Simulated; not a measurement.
# Te2K, a composed functional: a self-consistent calculation at fixed positions

Program: an electronic-structure code (development build), plane waves with its own PAW datasets. The cell is a known structure type with other elements put in, then strained and with its atoms displaced. It was generated, and needn't be a real material.

## Input

Lengths are in Å, energies in eV and positions fractional. Keys for the starting density, mixing and convergence are left out.

```yaml
crystal:
  lattice:
    - [2.210929, 3.717959, -0.004943]
    - [-2.169971, 3.694312, 0.045833]
    - [-0.069662, 0.032388, 5.807816]
  atoms:
    - { symbol: Te, position: [0.32213, 0.327531, 0.289577] }
    - { symbol: Te, position: [0.662723, 0.691659, 0.725143] }
    - { symbol: K, position: [0.970101, 0.002473, 0.050131] }
kpoints:
  mp_grid: { grid: [5, 5, 3], shift: [0.0, 0.0, 0.5] }
magnetization:
  spin_polarized: false
scf:
  occupations: { method: fermi_dirac }
  lower_state_search: "off"
hamiltonian:
  pseudopotentials: { kind: paw }
  xc: { exchange: r2scan, correlation: pbe }
basis:
  ecutwfc: 500
```

## Result

- Free energy: -15529.7418 eV per cell, -5176.5806 eV per atom (its zero depends on the PAW datasets)
- Energy extrapolated to zero smearing: -15529.6710 eV per cell
- Valence electrons: 41
- k-points at the start of the run: 38
- Spin: not polarised

Electrons near each atom are the smooth valence density's integral over a sphere (radii in Å: Te 1.40, K 1.40). The spheres may overlap, only waves up to 11 Å⁻¹ are summed, and the values aren't ionic charges.

| Atom | Electrons |
|---|---|
| Te 1 | 14.05 |
| Te 2 | 13.94 |
| K 3 | 8.10 |

Long-wave Fourier components of the smooth valence density, as its integral over the cell times exp(-iG·r), in electrons:

| h k l | d, Å | Re | Im |
|---|---|---|---|
| 0 0 1 | 5.806 | 1.59 | -2.05 |
| 1 0 0 | 3.789 | -4.77 | 0.58 |
| 0 1 0 | 3.752 | -3.18 | 0.43 |
| 1 1 0 | 3.706 | -7.31 | 1.22 |
| 1 0 -1 | 3.195 | 23.4 | 4.29 |
| 0 1 1 | 3.190 | -10.8 | -0.02 |
| 1 0 1 | 3.152 | -9.66 | -0.68 |
| 1 1 1 | 3.140 | 22.6 | -1.75 |
| 0 1 -1 | 3.115 | 23.8 | 1.25 |
| 1 1 -1 | 3.108 | -8.18 | 1.99 |
| 0 0 2 | 2.903 | -12.8 | -1.33 |
| 0 1 2 | 2.326 | 13.6 | -3.90 |
| 1 0 -2 | 2.321 | 4.06 | 2.98 |
| 1 1 2 | 2.298 | 6.77 | -2.04 |

This state isn't known to be the ground state.
